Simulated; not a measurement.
# Cu4I4, PBE: a self-consistent calculation at fixed positions

Program: an electronic-structure code (development build), plane waves with its own PAW datasets. The cell is strained, with displaced atoms. It was generated, and needn't be a real material.

## Input

Lengths are in Å, energies in eV and positions fractional. Keys for the starting density, mixing and convergence are left out.

```yaml
crystal:
  lattice:
    - [6.484449, 4.191318, -0.085179]
    - [-1.954849, 3.833418, 0.170285]
    - [-0.210121, 0.202143, 7.333654]
  atoms:
    - { symbol: Cu, position: [0.176918, 0.461674, 0.030209] }
    - { symbol: Cu, position: [0.698485, 0.00179, 0.017176] }
    - { symbol: Cu, position: [0.325988, 0.057787, 0.491838] }
    - { symbol: Cu, position: [0.84182, 0.552031, 0.46825] }
    - { symbol: I, position: [0.193529, 0.490406, 0.414326] }
    - { symbol: I, position: [0.701434, 0.985232, 0.425788] }
    - { symbol: I, position: [0.347479, 0.01516, 0.899351] }
    - { symbol: I, position: [0.826769, 0.48861, 0.908412] }
kpoints:
  mp_grid: { grid: [3, 4, 3], shift: [0.5, 0.0, 0.0] }
magnetization:
  spin_polarized: false
scf:
  occupations: { method: fermi_dirac }
  lower_state_search: "off"
hamiltonian:
  pseudopotentials: { kind: paw }
  xc: pbe
basis:
  ecutwfc: 420
```

## Result

- Free energy: -56550.3664 eV per cell, -7068.7958 eV per atom (its zero depends on the PAW datasets)
- Energy extrapolated to zero smearing: -56550.3663 eV per cell
- Valence electrons: 144
- k-points at the start of the run: 19
- Spin: not polarised

Electrons near each atom are the smooth valence density's integral over a sphere (radii in Å: Cu 1.40, I 1.40). The spheres may overlap, only waves up to 11 Å⁻¹ are summed, and the values aren't ionic charges.

| Atom | Electrons |
|---|---|
| Cu 1 | 18.30 |
| Cu 2 | 18.41 |
| Cu 3 | 18.80 |
| Cu 4 | 18.86 |
| I 5 | 15.42 |
| I 6 | 15.40 |
| I 7 | 15.09 |
| I 8 | 15.16 |

Long-wave Fourier components of the smooth valence density, as its integral over the cell times exp(-iG·r), in electrons:

| h k l | d, Å | Re | Im |
|---|---|---|---|
| 1 0 0 | 7.679 | 2.82 | 1.34 |
| 0 0 1 | 7.315 | -1.56 | -7.15 |
| 1 0 -1 | 5.372 | -0.96 | 6.85 |
| 1 0 1 | 5.223 | -0.50 | -1.45 |
| 0 1 0 | 4.271 | 0.23 | -6.43 |
| 1 1 0 | 3.908 | -62.4 | 8.94 |
| 2 0 0 | 3.839 | -68.3 | 11.8 |
| 0 1 1 | 3.823 | 1.03 | -0.58 |
| 0 0 2 | 3.657 | 80.9 | 40.2 |
| 1 -1 0 | 3.578 | -31.5 | 1.80 |
| 0 1 -1 | 3.567 | -1.45 | -9.77 |
| 1 1 1 | 3.534 | 29.5 | 14.7 |
| 2 0 -1 | 3.440 | 18.5 | -26.7 |
| 1 1 -1 | 3.366 | -14.6 | 9.26 |

This state isn't known to be the ground state.
